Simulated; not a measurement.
# Ta2I4O2, r2SCAN: a self-consistent calculation at fixed positions

Program: an electronic-structure code (development build), plane waves with its own PAW datasets. The cell is disordered. It was generated, and needn't be a real material.

## Input

Lengths are in Å, energies in eV and positions fractional. Keys for the starting density, mixing and convergence are left out.

```yaml
crystal:
  lattice:
    - [6.616565, -0.797898, -0.718063]
    - [-0.295709, 7.138744, 0.021703]
    - [0.150559, 0.815545, 5.131353]
  atoms:
    - { symbol: Ta, position: [0.422081, 0.966331, 0.182018] }
    - { symbol: Ta, position: [0.732546, 0.697001, 0.884893] }
    - { symbol: I, position: [0.08314, 0.229992, 0.812967] }
    - { symbol: I, position: [0.934849, 0.981034, 0.348709] }
    - { symbol: I, position: [0.213581, 0.685906, 0.715589] }
    - { symbol: I, position: [0.339147, 0.402962, 0.312742] }
    - { symbol: O, position: [0.735825, 0.365698, 0.622032] }
    - { symbol: O, position: [0.859972, 0.340083, 0.155164] }
kpoints:
  mp_grid: { grid: [3, 3, 4], shift: [0.5, 0.5, 0.5] }
magnetization:
  spin_polarized: false
scf:
  occupations: { method: gaussian, width: 0.055 }
  lower_state_search: "off"
hamiltonian:
  pseudopotentials: { kind: paw }
  xc: r2scan
basis:
  ecutwfc: 500
```

## Result

- Free energy: -51118.2730 eV per cell, -6389.7841 eV per atom (its zero depends on the PAW datasets)
- Energy extrapolated to zero smearing: -51118.2645 eV per cell
- Valence electrons: 106
- k-points at the start of the run: 18
- Spin: not polarised

Electrons near each atom are the smooth valence density's integral over a sphere (radii in Å: Ta 1.40, I 1.40, O 0.95). The spheres may overlap, only waves up to 11 Å⁻¹ are summed, and the values aren't ionic charges.

| Atom | Electrons |
|---|---|
| Ta 1 | 10.52 |
| Ta 2 | 10.42 |
| I 3 | 14.93 |
| I 4 | 14.94 |
| I 5 | 14.98 |
| I 6 | 14.97 |
| O 7 | 5.25 |
| O 8 | 5.27 |

Long-wave Fourier components of the smooth valence density, as the integral over the cell of the density times exp(-iG·r), in electrons:

| h k l | d, Å | Re | Im |
|---|---|---|---|
| 0 1 0 | 6.977 | -1.26 | -4.48 |
| 1 0 0 | 6.599 | 14.4 | -12.9 |
| 1 -1 0 | 5.192 | 11.7 | 14.7 |
| 0 0 1 | 5.119 | -0.54 | -0.95 |
| 1 1 0 | 4.476 | 7.04 | -2.63 |
| 0 1 1 | 4.448 | -9.41 | -12.1 |
| 1 0 -1 | 4.194 | -4.71 | -8.27 |
| 1 -1 -1 | 3.990 | -1.80 | 10.9 |
| 1 0 1 | 3.910 | 0.35 | 16.6 |
| 0 1 -1 | 3.867 | 10.2 | 14.4 |
| 0 2 0 | 3.489 | -5.62 | 10.3 |
| 1 1 1 | 3.446 | -4.34 | -18.1 |
| 1 -1 1 | 3.377 | -4.27 | -9.44 |
| 2 0 0 | 3.300 | -10.1 | 11.6 |

This state isn't known to be the ground state.
